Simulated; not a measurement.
# Mn2C2O6, PBE: a self-consistent calculation at fixed positions

Program: an electronic-structure code (development build), plane waves with its own PAW datasets. The cell is strained, with displaced atoms. It was generated, and needn't be a real material.

## Input

Lengths are in Å, energies in eV and positions fractional. Keys for the starting density, mixing and convergence are left out.

```yaml
crystal:
  lattice:
    - [4.682764, -0.000953, 0.009822]
    - [-2.342207, 4.094627, 0.089648]
    - [0.011279, -2.610155, 5.203878]
  atoms:
    - { symbol: Mn, position: [0.007965, 0.017707, 0.014827] }
    - { symbol: Mn, position: [0.50338, 0.999909, 0.520923] }
    - { symbol: C, position: [0.255423, 0.470467, 0.75856] }
    - { symbol: C, position: [0.764687, 0.524284, 0.243876] }
    - { symbol: O, position: [0.511157, 0.517684, 0.750754] }
    - { symbol: O, position: [0.24997, 0.796522, 0.751111] }
    - { symbol: O, position: [0.949921, 0.226216, 0.721601] }
    - { symbol: O, position: [0.476388, 0.490465, 0.242141] }
    - { symbol: O, position: [0.700564, 0.194076, 0.234071] }
    - { symbol: O, position: [0.035954, 0.824091, 0.270932] }
kpoints:
  mp_grid: { grid: [5, 5, 4], shift: [0.0, 0.0, 0.5] }
magnetization:
  spin_polarized: false
scf:
  occupations: { method: fermi_dirac }
  lower_state_search: "off"
hamiltonian:
  pseudopotentials: { kind: paw }
  xc: pbe
basis:
  ecutwfc: 420
```

## Result

- Free energy: -11695.7576 eV per cell, -1169.5758 eV per atom (its zero depends on the PAW datasets)
- Energy extrapolated to zero smearing: -11695.5610 eV per cell
- Valence electrons: 74
- k-points at the start of the run: 50
- Spin: not polarised

Electrons near each atom are the smooth valence density's integral over a sphere (radii in Å: Mn 1.40, C 1.06, O 0.95). The spheres may overlap, only waves up to 11 Å⁻¹ are summed, and the values aren't ionic charges.

| Atom | Electrons |
|---|---|
| Mn 1 | 14.29 |
| Mn 2 | 14.51 |
| C 3 | 6.18 |
| C 4 | 5.52 |
| O 5 | 6.22 |
| O 6 | 5.69 |
| O 7 | 5.99 |
| O 8 | 5.95 |
| O 9 | 5.77 |
| O 10 | 5.91 |

Long-wave Fourier components of the smooth valence density, as its integral over the cell times exp(-iG·r), in electrons:

| h k l | d, Å | Re | Im |
|---|---|---|---|
| 0 0 1 | 5.263 | -0.46 | 0.47 |
| 1 0 0 | 3.960 | -1.70 | -0.61 |
| 1 -1 0 | 3.955 | 1.15 | 0.40 |
| 0 1 -1 | 3.917 | -0.36 | -0.23 |
| 0 1 0 | 3.702 | 14.5 | -1.45 |
| 1 -1 1 | 3.586 | 10.1 | -3.71 |
| 1 0 -1 | 3.575 | 10.1 | 0.93 |
| 1 0 1 | 2.869 | 27.3 | -1.90 |
| 1 -1 -1 | 2.859 | 30.1 | 3.75 |
| 0 1 -2 | 2.778 | 29.5 | 2.96 |
| 0 0 2 | 2.631 | -8.55 | -5.74 |
| 0 1 1 | 2.557 | -0.88 | -2.21 |
| 1 -1 2 | 2.471 | 1.39 | 2.76 |
| 1 0 -2 | 2.462 | 0.23 | -0.88 |

This state isn't known to be the ground state.
